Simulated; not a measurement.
# Fe2, PBE: a self-consistent calculation at fixed positions

Program: an electronic-structure code (development build), plane waves with its own PAW datasets. The cell is a known structure type with other elements put in, at an estimated volume. It was generated, and needn't be a real material.

## Input

Lengths are in Å, energies in eV and positions fractional. Keys for the starting density, mixing and convergence are left out.

```yaml
crystal:
  lattice:
    - [2.40777456, -0.02965858, 0.16801065]
    - [-0.06297785, 2.58348632, -0.02531998]
    - [-0.01354335, 0.13812911, 3.5900941]
  atoms:
    - { symbol: Fe, position: [0.001268832, 0.01282953, 0.010941033], spin: 3.51, spin_axis: [0.0, 0.0, 1.0] }
    - { symbol: Fe, position: [0.500085797, 0.485883845, 0.536888466], spin: 3.51, spin_axis: [0.86603, 0.0, -0.5] }
kpoints:
  mp_grid: { grid: [7, 7, 5], shift: [0.0, 0.0, 0.0] }
magnetization:
  noncollinear: true
  spin_orbit: false
scf:
  occupations: { method: gaussian, width: 0.1412 }
hamiltonian:
  pseudopotentials: { kind: paw }
  xc: pbe
basis:
  ecutwfc: 420
```

## Result

The moments were held by a constraint that the input above leaves out: spin_locking {"lock_directions": true}.

- Free energy: -8960.6047 eV per cell, -4480.3024 eV per atom (its zero depends on the PAW datasets)
- Energy extrapolated to zero smearing: -8960.5909 eV per cell
- Valence electrons: 32
- k-points at the start of the run: 123
- Spin: spinor wavefunctions
- Total spin moment of the cell: about (1.4, 0.0, 0.8) μB

Electrons near each atom are the smooth valence density's integral over a sphere (radii in Å: Fe 1.40). The spheres may overlap, only waves up to 11 Å⁻¹ are summed, and the values aren't ionic charges. The spin moments are the program's own, under a smooth weight round each atom that overlaps its neighbours', so an atom can show some of a neighbour's spin and they needn't add up to the total.

| Atom | Electrons | Spin moment (x, y, z), μB |
|---|---|---|
| Fe 1 | 16.14 | 0.02, 0.00, 1.60 |
| Fe 2 | 16.14 | 1.39, 0.00, -0.78 |

Long-wave Fourier components of the smooth valence density, as its integral over the cell times exp(-iG·r), in electrons:

| h k l | d, Å | Re | Im |
|---|---|---|---|
| 0 0 1 | 3.583 | 0.31 | 2.03 |
| 0 1 0 | 2.581 | 0.01 | -1.77 |
| 1 0 0 | 2.407 | 0.00 | -0.08 |
| 0 1 1 | 2.126 | 17.5 | -2.58 |
| 0 1 -1 | 2.064 | 16.7 | 2.60 |
| 1 0 1 | 2.062 | 16.9 | -2.64 |
| 1 0 -1 | 1.939 | 15.9 | 2.34 |
| 1 -1 0 | 1.796 | 14.8 | -0.12 |
| 0 0 2 | 1.792 | 14.0 | -4.34 |
| 1 1 0 | 1.727 | 14.1 | 0.00 |
| 1 -1 1 | 1.624 | 0.34 | 2.11 |
| 1 1 1 | 1.599 | -0.01 | -0.09 |
| 1 1 -1 | 1.516 | 0.30 | -1.99 |
| 0 1 2 | 1.494 | 0.28 | 0.90 |
